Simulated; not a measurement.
# Fe4B2O8, PBE +U: a self-consistent calculation at fixed positions

Program: an electronic-structure code (development build), plane waves with its own PAW datasets. The cell is a known structure type with other elements put in, then strained and with its atoms displaced. It was generated, and needn't be a real material.

## Input

Lengths are in Å, energies in eV and positions fractional. Keys for the starting density, mixing and convergence are left out.

```yaml
crystal:
  lattice:
    - [-0.109508, 3.55951, 3.6234]
    - [3.848008, -0.108097, 3.621988]
    - [3.944567, 3.654658, -0.204656]
  atoms:
    - { symbol: Fe, position: [0.624776, 0.630458, 0.625548], spin: 4.0 }
    - { symbol: Fe, position: [0.137174, 0.623569, 0.620062], spin: -4.0 }
    - { symbol: Fe, position: [0.621434, 0.617148, 0.129544], spin: 4.0 }
    - { symbol: Fe, position: [0.638111, 0.11849, 0.626038], spin: -4.0 }
    - { symbol: B, position: [0.001789, 0.002804, 0.006784] }
    - { symbol: B, position: [0.243848, 0.25956, 0.252695] }
    - { symbol: O, position: [0.371403, 0.35828, 0.374924] }
    - { symbol: O, position: [0.348085, 0.884293, 0.884328] }
    - { symbol: O, position: [0.366289, 0.365832, 0.906832] }
    - { symbol: O, position: [0.884736, 0.358809, 0.880306] }
    - { symbol: O, position: [0.901321, 0.36836, 0.366978] }
    - { symbol: O, position: [0.882415, 0.875528, 0.883882] }
    - { symbol: O, position: [0.375261, 0.905626, 0.357739] }
    - { symbol: O, position: [0.89087, 0.892502, 0.340996] }
kpoints:
  mp_grid: { grid: [4, 4, 4], shift: [0.0, 0.0, 0.5] }
magnetization:
  spin_polarized: true
scf:
  occupations: { method: gaussian, width: 0.1405 }
hamiltonian:
  pseudopotentials: { kind: paw }
  xc: pbe
  hubbard:
    projectors: all-electron-ortho-atomic
    sites: [{ species: Fe, l: d, u_eff: 6.11 }]
basis:
  ecutwfc: 420
```

## Result

- Free energy: -22760.7722 eV per cell, -1625.7694 eV per atom (its zero depends on the PAW datasets)
- Energy extrapolated to zero smearing: -22760.7569 eV per cell
- Valence electrons: 118
- k-points at the start of the run: 32
- Spin: collinear
- Total spin moment of the cell: about 1.6 μB

Electrons near each atom are the smooth valence density's integral over a sphere (radii in Å: Fe 1.40, B 1.15, O 0.95). The spheres may overlap, only waves up to 11 Å⁻¹ are summed, and the values aren't ionic charges. The spin moments are the program's own, from other spheres that don't overlap.

| Atom | Electrons | Spin moment, μB |
|---|---|---|
| Fe 1 | 16.71 | 3.18 |
| Fe 2 | 16.73 | -3.08 |
| Fe 3 | 16.60 | 3.84 |
| Fe 4 | 16.82 | -2.99 |
| B 5 | 4.27 | 0.00 |
| B 6 | 4.47 | 0.00 |
| O 7 | 5.99 | 0.05 |
| O 8 | 5.93 | 0.13 |
| O 9 | 5.89 | 0.00 |
| O 10 | 5.92 | 0.10 |
| O 11 | 5.96 | 0.12 |
| O 12 | 5.94 | 0.06 |
| O 13 | 5.91 | 0.10 |
| O 14 | 5.92 | -0.01 |

Long-wave Fourier components of the smooth valence density, as its integral over the cell times exp(-iG·r), in electrons:

| h k l | d, Å | Re | Im |
|---|---|---|---|
| 0 0 1 | 4.510 | -14.9 | 14.0 |
| 0 1 0 | 4.366 | -14.3 | 14.5 |
| 1 0 0 | 4.350 | -14.6 | 14.3 |
| 1 1 1 | 4.192 | -14.6 | -14.7 |
| 0 1 1 | 3.947 | -1.06 | -0.15 |
| 1 1 0 | 3.717 | 1.10 | 0.12 |
| 1 0 1 | 3.657 | -0.34 | -0.21 |
| 1 0 -1 | 2.782 | 2.75 | -0.32 |
| 1 -1 0 | 2.690 | 2.18 | 1.72 |
| 0 1 -1 | 2.682 | 2.80 | -0.33 |
| 1 1 2 | 2.675 | 2.39 | -0.26 |
| 1 2 1 | 2.636 | 1.94 | 0.77 |
| 2 1 1 | 2.538 | 1.80 | -0.25 |
| 0 1 2 | 2.395 | 14.3 | 14.1 |

This state isn't known to be the ground state.
